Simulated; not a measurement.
# La2I4, r2SCAN: a self-consistent calculation at fixed positions

Program: an electronic-structure code (development build), plane waves with its own PAW datasets. The cell is strained, with displaced atoms. It was generated, and needn't be a real material.

## Input

Lengths are in Å, energies in eV and positions fractional. Keys for the starting density, mixing and convergence are left out.

```yaml
crystal:
  lattice:
    - [-0.05439, 7.613931, 0.024676]
    - [3.890514, -0.027195, -0.01256]
    - [1.954029, 1.867911, -6.876325]
  atoms:
    - { symbol: La, position: [0.980898, 0.041184, 0.959102] }
    - { symbol: La, position: [0.539403, 0.999122, 0.985115] }
    - { symbol: I, position: [0.181563, 0.359733, 0.261449] }
    - { symbol: I, position: [0.67808, 0.313366, 0.320241] }
    - { symbol: I, position: [0.302353, 0.558701, 0.699918] }
    - { symbol: I, position: [0.807929, 0.620043, 0.721874] }
kpoints:
  mp_grid: { grid: [3, 5, 3], shift: [0.5, 0.5, 0.5] }
magnetization:
  spin_polarized: false
scf:
  occupations: { method: fermi_dirac }
  lower_state_search: "off"
hamiltonian:
  pseudopotentials: { kind: paw }
  xc: r2scan
basis:
  ecutwfc: 500
```

## Result

- Free energy: -42649.7113 eV per cell, -7108.2852 eV per atom (its zero depends on the PAW datasets)
- Energy extrapolated to zero smearing: -42649.6665 eV per cell
- Valence electrons: 90
- k-points at the start of the run: 23
- Spin: not polarised

Electrons near each atom are the smooth valence density's integral over a sphere (radii in Å: La 1.40, I 1.40). The spheres may overlap, only waves up to 11 Å⁻¹ are summed, and the values aren't ionic charges.

| Atom | Electrons |
|---|---|
| La 1 | 8.27 |
| La 2 | 8.24 |
| I 3 | 15.14 |
| I 4 | 15.13 |
| I 5 | 15.17 |
| I 6 | 15.26 |

Long-wave Fourier components of the smooth valence density, as its integral over the cell times exp(-iG·r), in electrons:

| h k l | d, Å | Re | Im |
|---|---|---|---|
| 1 0 0 | 7.349 | 0.42 | 2.87 |
| 0 0 1 | 6.876 | 2.19 | 3.47 |
| 1 0 1 | 5.839 | 0.73 | 1.79 |
| 1 0 -1 | 4.472 | 4.39 | -1.38 |
| 0 1 1 | 3.750 | -13.0 | -4.33 |
| 0 1 0 | 3.737 | -21.4 | -9.22 |
| 2 0 0 | 3.675 | -23.5 | -4.46 |
| 2 0 1 | 3.663 | -14.4 | -1.86 |
| 1 0 2 | 3.482 | -12.6 | 3.43 |
| 1 -1 0 | 3.453 | 1.14 | 5.66 |
| 0 0 2 | 3.438 | -28.8 | 3.37 |
| 1 1 1 | 3.419 | -4.37 | -3.30 |
| 1 -1 -1 | 3.266 | 0.50 | -2.07 |
| 1 1 0 | 3.221 | -2.28 | 7.38 |

This state isn't known to be the ground state.
